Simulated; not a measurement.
# Ca4Si4Mg4, a composed functional: a self-consistent calculation at fixed positions

Program: an electronic-structure code (development build), plane waves with its own PAW datasets. The cell matches entry 4000954 of the Crystallography Open Database, at 1.006 times its volume per atom.

## Input

Lengths are in Å, energies in eV and positions fractional. Keys for the starting density, mixing and convergence are left out.

```yaml
crystal:
  lattice:
    - [7.48948109, 0.0, 0.0]
    - [0.0, 4.435658, 0.0]
    - [0.0, 0.0, 8.33078531]
  atoms:
    - { symbol: Ca, position: [0.01945, 0.25, 0.68077] }
    - { symbol: Ca, position: [0.48055, 0.75, 0.18077] }
    - { symbol: Ca, position: [0.51945, 0.25, 0.81923] }
    - { symbol: Ca, position: [0.98055, 0.75, 0.31923] }
    - { symbol: Si, position: [0.27073, 0.25, 0.38565] }
    - { symbol: Si, position: [0.22927, 0.75, 0.88565] }
    - { symbol: Si, position: [0.77073, 0.25, 0.11435] }
    - { symbol: Si, position: [0.72927, 0.75, 0.61435] }
    - { symbol: Mg, position: [0.14423, 0.25, 0.06378] }
    - { symbol: Mg, position: [0.35577, 0.75, 0.56378] }
    - { symbol: Mg, position: [0.64423, 0.25, 0.43622] }
    - { symbol: Mg, position: [0.85577, 0.75, 0.93622] }
kpoints:
  mp_grid: { grid: [3, 4, 2], shift: [0.0, 0.5, 0.0] }
magnetization:
  spin_polarized: false
scf:
  occupations: { method: fermi_dirac }
  lower_state_search: "off"
hamiltonian:
  pseudopotentials: { kind: paw }
  xc: { exchange: r2scan, correlation: pbesol }
basis:
  ecutwfc: 500
```

## Result

- Free energy: -17586.1808 eV per cell, -1465.5151 eV per atom (its zero depends on the PAW datasets)
- Energy extrapolated to zero smearing: -17586.1775 eV per cell
- Valence electrons: 96
- k-points at the start of the run: 8
- Spin: not polarised

Electrons near each atom are the smooth valence density's integral over a sphere (radii in Å: Ca 1.40, Si 1.40, Mg 1.40). The spheres may overlap, only waves up to 11 Å⁻¹ are summed, and the values aren't ionic charges.

| Atom | Electrons |
|---|---|
| Ca 1 | 8.40 |
| Ca 2 | 8.40 |
| Ca 3 | 8.40 |
| Ca 4 | 8.40 |
| Si 5 | 3.29 |
| Si 6 | 3.29 |
| Si 7 | 3.29 |
| Si 8 | 3.29 |
| Mg 9 | 8.95 |
| Mg 10 | 8.95 |
| Mg 11 | 8.95 |
| Mg 12 | 8.95 |

Long-wave Fourier components of the smooth valence density, as its integral over the cell times exp(-iG·r), in electrons:

| h k l | d, Å | Re | Im |
|---|---|---|---|
| 1 0 1 | 5.570 | 7.54 | 0.00 |
| 1 0 -1 | 5.570 | 7.54 | 0.00 |
| 0 0 2 | 4.165 | 5.62 | 0.00 |
| 0 1 1 | 3.915 | 6.67 | 0.00 |
| 0 1 -1 | 3.915 | -6.67 | 0.00 |
| 2 0 0 | 3.745 | 10.6 | 0.00 |
| 1 0 2 | 3.640 | -12.4 | 0.00 |
| 1 0 -2 | 3.640 | 12.4 | 0.00 |
| 1 1 1 | 3.470 | -15.6 | 0.00 |
| 1 1 -1 | 3.470 | -15.6 | 0.00 |
| 1 -1 1 | 3.470 | 15.6 | 0.00 |
| 1 -1 -1 | 3.470 | 15.6 | 0.00 |
| 2 0 1 | 3.416 | -4.70 | 0.00 |
| 2 0 -1 | 3.416 | 4.70 | 0.00 |

This state isn't known to be the ground state.
